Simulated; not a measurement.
# Pb3O8V2, a composed functional +U: a self-consistent calculation at fixed positions

Program: an electronic-structure code (development build), plane waves with its own PAW datasets. The cell is strained, with displaced atoms. It was generated, and needn't be a real material.

## Input

Lengths are in Å, energies in eV and positions fractional. Keys for the starting density, mixing and convergence are left out.

```yaml
crystal:
  lattice:
    - [7.81594951, 0.05431325, -0.17707096]
    - [5.46555502, 5.77075496, -0.10347381]
    - [5.32623617, 2.40474203, 5.07249483]
  atoms:
    - { symbol: Pb, position: [0.00530912, 0.0029226, 0.99791836] }
    - { symbol: O, position: [0.33339242, 0.33155026, 0.3415798] }
    - { symbol: O, position: [0.66922549, 0.66017933, 0.66912568] }
    - { symbol: O, position: [0.28111658, 0.28104479, 0.73988076] }
    - { symbol: O, position: [0.74746304, 0.28761616, 0.28167156] }
    - { symbol: O, position: [0.29015847, 0.7527505, 0.2758235] }
    - { symbol: O, position: [0.72256378, 0.70819512, 0.24782558] }
    - { symbol: O, position: [0.72290938, 0.2572, 0.70717629] }
    - { symbol: O, position: [0.24244434, 0.72623547, 0.71488705] }
    - { symbol: Pb, position: [0.20775034, 0.20185433, 0.21577592] }
    - { symbol: Pb, position: [0.78015623, 0.80217906, 0.79854958] }
    - { symbol: V, position: [0.41355936, 0.4235244, 0.4187925] }
    - { symbol: V, position: [0.58511022, 0.58156599, 0.60062216] }
kpoints:
  mp_grid: { grid: [4, 4, 4], shift: [0.0, 0.0, 0.0] }
magnetization:
  spin_polarized: false
scf:
  occupations: { method: fermi_dirac }
  lower_state_search: "off"
hamiltonian:
  pseudopotentials: { kind: paw }
  xc: { exchange: { slater: 0.17, b88: 0.83 }, correlation: pbe }
  hubbard:
    projectors: all-electron-ortho-atomic
    sites: [{ species: V, l: d, u_eff: 4.01 }]
basis:
  ecutwfc: 420
```

## Result

- Free energy: -45944.9165 eV per cell, -3534.2243 eV per atom (its zero depends on the PAW datasets)
- Energy extrapolated to zero smearing: -45944.9165 eV per cell
- Valence electrons: 116
- k-points at the start of the run: 36
- Spin: not polarised

Electrons near each atom are the smooth valence density's integral over a sphere (radii in Å: Pb 1.40, O 0.95, V 1.40). The spheres may overlap, only waves up to 11 Å⁻¹ are summed, and the values aren't ionic charges.

| Atom | Electrons |
|---|---|
| Pb 1 | 11.59 |
| O 2 | 5.62 |
| O 3 | 5.74 |
| O 4 | 5.69 |
| O 5 | 5.62 |
| O 6 | 5.65 |
| O 7 | 5.56 |
| O 8 | 5.65 |
| O 9 | 5.59 |
| Pb 10 | 11.62 |
| Pb 11 | 11.62 |
| V 12 | 14.71 |
| V 13 | 14.60 |

Eigenvalues of the Hubbard occupation matrices (for one spin):

- V 12 3d: 0.29 0.29 0.35 0.36 0.36
- V 13 3d: 0.28 0.29 0.34 0.36 0.37

Long-wave Fourier components of the smooth valence density, as its integral over the cell times exp(-iG·r), in electrons:

| h k l | d, Å | Re | Im |
|---|---|---|---|
| 1 1 1 | 6.961 | -6.58 | -0.51 |
| 1 0 0 | 5.220 | -12.4 | -0.10 |
| 0 1 0 | 5.207 | -11.9 | -0.13 |
| 0 0 1 | 5.183 | -12.4 | 0.92 |
| 1 1 0 | 4.860 | 9.17 | -2.32 |
| 0 1 1 | 4.816 | 9.13 | 1.62 |
| 1 0 1 | 4.663 | 7.37 | 0.29 |
| 1 2 1 | 3.805 | -5.39 | -0.92 |
| 2 1 1 | 3.738 | -4.82 | 0.69 |
| 1 1 2 | 3.692 | -5.44 | 1.47 |
| 2 2 2 | 3.481 | -19.0 | 1.02 |
| 2 2 1 | 3.357 | 30.6 | -0.79 |
| 1 2 2 | 3.319 | 31.2 | -4.68 |
| 2 1 2 | 3.221 | 30.5 | -3.26 |

This state isn't known to be the ground state.
